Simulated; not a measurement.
# Al4I2P4, r2SCAN: a self-consistent calculation at fixed positions

Program: an electronic-structure code (development build), plane waves with its own PAW datasets. The cell is a known structure type with other elements put in, at an estimated volume. It was generated, and needn't be a real material.

## Input

Lengths are in Å, energies in eV and positions fractional. Keys for the starting density, mixing and convergence are left out.

```yaml
crystal:
  lattice:
    - [0.0, 0.0, 6.092492]
    - [6.446495, 0.0, 0.0]
    - [3.223248, 6.253749, -3.046246]
  atoms:
    - { symbol: Al, position: [0.3597, 0.83148, 0.7194] }
    - { symbol: Al, position: [0.6403, 0.16852, 0.2806] }
    - { symbol: Al, position: [0.1403, 0.55088, 0.2806] }
    - { symbol: Al, position: [0.8597, 0.44912, 0.7194] }
    - { symbol: I, position: [0.25, 0.0, 0.0] }
    - { symbol: I, position: [0.75, 0.0, 0.0] }
    - { symbol: P, position: [0.10649, 0.09359, 0.21298] }
    - { symbol: P, position: [0.89351, 0.90641, 0.78702] }
    - { symbol: P, position: [0.39351, 0.30657, 0.78702] }
    - { symbol: P, position: [0.60649, 0.69343, 0.21298] }
kpoints:
  mp_grid: { grid: [4, 3, 3], shift: [0.5, 0.0, 0.0] }
magnetization:
  spin_polarized: false
scf:
  occupations: { method: cold, width: 0.0336 }
  lower_state_search: "off"
hamiltonian:
  pseudopotentials: { kind: paw }
  xc: r2scan
basis:
  ecutwfc: 500
```

## Result

- Free energy: -20238.2886 eV per cell, -2023.8289 eV per atom (its zero depends on the PAW datasets)
- Energy extrapolated to zero smearing: -20238.2887 eV per cell
- Valence electrons: 66
- k-points at the start of the run: 12
- Spin: not polarised

Electrons near each atom are the smooth valence density's integral over a sphere (radii in Å: Al 1.40, I 1.40, P 1.39). The spheres may overlap, only waves up to 11 Å⁻¹ are summed, and the values aren't ionic charges.

| Atom | Electrons |
|---|---|
| Al 1 | 1.62 |
| Al 2 | 1.62 |
| Al 3 | 1.62 |
| Al 4 | 1.62 |
| I 5 | 15.54 |
| I 6 | 15.54 |
| P 7 | 4.57 |
| P 8 | 4.57 |
| P 9 | 4.57 |
| P 10 | 4.57 |

Long-wave Fourier components of the smooth valence density, as its integral over the cell times exp(-iG·r), in electrons:

| h k l | d, Å | Re | Im |
|---|---|---|---|
| 0 0 1 | 6.254 | 31.5 | 0.00 |
| 0 1 0 | 5.730 | 30.5 | 0.00 |
| 0 1 1 | 5.730 | 30.5 | 0.00 |
| 1 1 1 | 3.614 | -5.97 | 0.00 |
| 1 1 -1 | 3.614 | 5.99 | 0.00 |
| 1 -1 0 | 3.614 | 5.97 | 0.00 |
| 1 -1 -2 | 3.614 | -5.99 | 0.00 |
| 0 1 2 | 3.501 | 22.1 | 0.00 |
| 0 1 -1 | 3.501 | 22.1 | 0.00 |
| 0 2 1 | 3.223 | 12.9 | 0.00 |
| 0 0 2 | 3.127 | 12.0 | 0.00 |
| 2 0 -1 | 3.046 | -11.3 | 0.00 |
| 0 2 0 | 2.865 | 18.1 | 0.00 |
| 0 2 2 | 2.865 | 18.1 | 0.00 |

This state isn't known to be the ground state.
